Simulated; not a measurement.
# Au2K2Te2F6AsMg2, r2SCAN: a self-consistent calculation at fixed positions

Program: an electronic-structure code (development build), plane waves with its own PAW datasets. The cell is a stack of two films. It was generated, and needn't be a real material.

## Input

Lengths are in Å, energies in eV and positions fractional. Keys for the starting density, mixing and convergence are left out.

```yaml
crystal:
  lattice:
    - [5.14625, 4.5e-05, 0.000541]
    - [2.573085, -4.455499, -0.000977]
    - [0.001493, 0.003975, 14.201661]
  atoms:
    - { symbol: Au, position: [0.849278, 0.695108, 0.218597] }
    - { symbol: Au, position: [0.185946, 0.049319, 0.497635] }
    - { symbol: K, position: [0.540585, 0.350009, 0.071454] }
    - { symbol: K, position: [0.502375, 0.383566, 0.349953] }
    - { symbol: Te, position: [0.859533, 0.709801, 0.494031] }
    - { symbol: Te, position: [0.232956, 0.025225, 0.21176] }
    - { symbol: F, position: [0.704563, 0.344592, 0.850549] }
    - { symbol: F, position: [0.951768, 0.250899, 0.701598] }
    - { symbol: F, position: [0.93555, 0.879119, 0.712328] }
    - { symbol: F, position: [0.723505, 0.977421, 0.849182] }
    - { symbol: F, position: [0.102426, 0.978036, 0.84254] }
    - { symbol: F, position: [0.56575, 0.245415, 0.700175] }
    - { symbol: As, position: [0.818809, 0.120875, 0.774297] }
    - { symbol: Mg, position: [0.185163, 0.432881, 0.861322] }
    - { symbol: Mg, position: [0.502224, 0.794964, 0.673811] }
kpoints:
  mp_grid: { grid: [4, 4, 2], shift: [0.0, 0.0, 0.5] }
magnetization:
  spin_polarized: false
scf:
  occupations: { method: fermi_dirac, width: 0.1151 }
  lower_state_search: "off"
hamiltonian:
  pseudopotentials: { kind: paw }
  xc: r2scan
basis:
  ecutwfc: 500
```

## Result

- Free energy: -56965.8538 eV per cell, -3797.7236 eV per atom (its zero depends on the PAW datasets)
- Energy extrapolated to zero smearing: -56965.7711 eV per cell
- Valence electrons: 165
- k-points at the start of the run: 16
- Spin: not polarised

Electrons near each atom are the smooth valence density's integral over a sphere (radii in Å: Au 1.40, K 1.40, Te 1.40, F 0.96, As 1.40, Mg 1.40). The spheres may overlap, only waves up to 11 Å⁻¹ are summed, and the values aren't ionic charges.

| Atom | Electrons |
|---|---|
| Au 1 | 17.75 |
| Au 2 | 17.73 |
| K 3 | 7.82 |
| K 4 | 7.85 |
| Te 5 | 14.05 |
| Te 6 | 14.08 |
| F 7 | 7.21 |
| F 8 | 7.04 |
| F 9 | 7.44 |
| F 10 | 7.16 |
| F 11 | 7.02 |
| F 12 | 7.07 |
| As 13 | 25.02 |
| Mg 14 | 8.80 |
| Mg 15 | 8.67 |

Long-wave Fourier components of the smooth valence density, as its integral over the cell times exp(-iG·r), in electrons:

| h k l | d, Å | Re | Im |
|---|---|---|---|
| 0 0 1 | 14.202 | -14.0 | 22.4 |
| 0 0 2 | 7.101 | -37.8 | 3.32 |
| 0 0 3 | 4.734 | -45.5 | -3.44 |
| 1 0 0 | 4.457 | 19.3 | 15.8 |
| 1 1 0 | 4.456 | 3.75 | -0.81 |
| 0 1 0 | 4.455 | 26.6 | -5.41 |
| 1 0 1 | 4.253 | -23.8 | 10.8 |
| 1 1 -1 | 4.252 | 20.8 | -11.1 |
| 0 1 -1 | 4.252 | -31.0 | -28.4 |
| 1 1 1 | 4.252 | 0.28 | 42.9 |
| 1 0 -1 | 4.252 | 9.92 | -0.57 |
| 0 1 1 | 4.250 | 9.88 | 2.14 |
| 1 0 2 | 3.776 | -4.68 | -14.2 |
| 0 1 -2 | 3.775 | -23.8 | 9.90 |

This state isn't known to be the ground state.
